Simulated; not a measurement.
# Cu4Sc4O8, PBE +U: a self-consistent calculation at fixed positions

Program: an electronic-structure code (development build), plane waves with its own PAW datasets. The cell matches entry 4000163 of the Crystallography Open Database, at 0.999 times its volume per atom.

## Input

Lengths are in Å, energies in eV and positions fractional. Keys for the starting density, mixing and convergence are left out.

```yaml
crystal:
  lattice:
    - [3.21813973, 0.0, 11.40130651]
    - [-1.60906987, 2.78699159, 0.0]
    - [3.21813973, 0.0, -11.40130651]
  atoms:
    - { symbol: Cu, position: [0.29165, 0.6667, 0.04165] }
    - { symbol: Cu, position: [0.79165, 0.6667, 0.54165] }
    - { symbol: Cu, position: [0.2083, 0.3333, 0.4583] }
    - { symbol: Cu, position: [0.7083, 0.3333, 0.9583] }
    - { symbol: Sc, position: [0.0, 0.0, 0.0] }
    - { symbol: Sc, position: [0.5, 0.0, 0.5] }
    - { symbol: Sc, position: [0.25, 0.0, 0.75] }
    - { symbol: Sc, position: [0.75, 0.0, 0.25] }
    - { symbol: O, position: [0.211425, 0.6667, 0.121875] }
    - { symbol: O, position: [0.711425, 0.6667, 0.621875] }
    - { symbol: O, position: [0.128075, 0.3333, 0.538525] }
    - { symbol: O, position: [0.628075, 0.3333, 0.038525] }
    - { symbol: O, position: [0.371875, 0.6667, 0.961425] }
    - { symbol: O, position: [0.871875, 0.6667, 0.461425] }
    - { symbol: O, position: [0.288575, 0.3334, 0.378125] }
    - { symbol: O, position: [0.788575, 0.3334, 0.878125] }
kpoints:
  mp_grid: { grid: [4, 6, 4], shift: [0.5, 0.5, 0.5] }
magnetization:
  spin_polarized: true
scf:
  occupations: { method: gaussian, width: 0.0723 }
hamiltonian:
  pseudopotentials: { kind: paw }
  xc: pbe
  hubbard:
    projectors: all-electron-ortho-atomic
    sites: [{ species: Cu, l: d, u_eff: 5.04 }]
basis:
  ecutwfc: 420
```

## Result

- Free energy: -39598.8333 eV per cell, -2474.9271 eV per atom (its zero depends on the PAW datasets)
- Energy extrapolated to zero smearing: -39598.8333 eV per cell
- Valence electrons: 168
- k-points at the start of the run: 48
- Spin: collinear, with every site's spin moment under 0.01 μB

Electrons near each atom are the smooth valence density's integral over a sphere (radii in Å: Cu 1.40, Sc 1.40, O 0.95). The spheres may overlap, only waves up to 11 Å⁻¹ are summed, and the values aren't ionic charges.

| Atom | Electrons |
|---|---|
| Cu 1 | 19.04 |
| Cu 2 | 19.04 |
| Cu 3 | 19.04 |
| Cu 4 | 19.04 |
| Sc 5 | 9.96 |
| Sc 6 | 9.96 |
| Sc 7 | 9.96 |
| Sc 8 | 9.96 |
| O 9 | 5.78 |
| O 10 | 5.78 |
| O 11 | 5.78 |
| O 12 | 5.78 |
| O 13 | 5.78 |
| O 14 | 5.78 |
| O 15 | 5.78 |
| O 16 | 5.78 |

Long-wave Fourier components of the smooth valence density, as its integral over the cell times exp(-iG·r), in electrons:

| h k l | d, Å | Re | Im |
|---|---|---|---|
| 2 0 -2 | 5.701 | -14.3 | 0.00 |
| 4 0 -4 | 2.850 | 59.5 | 0.00 |
| 0 1 0 | 2.787 | -21.8 | 0.00 |
| 1 -1 1 | 2.787 | -21.8 | -0.01 |
| 1 0 1 | 2.787 | -21.8 | -0.01 |
| 1 1 -1 | 2.707 | 63.5 | 0.00 |
| 1 -1 -1 | 2.707 | -63.5 | 0.00 |
| 0 1 -2 | 2.707 | -63.5 | 0.02 |
| 2 -1 0 | 2.707 | 63.5 | 0.02 |
| 0 0 2 | 2.707 | 63.5 | 0.02 |
| 2 0 0 | 2.707 | -63.5 | -0.02 |
| 2 1 -2 | 2.504 | 41.1 | 0.00 |
| 2 -1 -2 | 2.504 | 41.1 | 0.00 |
| 1 1 -3 | 2.504 | 41.1 | -0.01 |

This state isn't known to be the ground state.
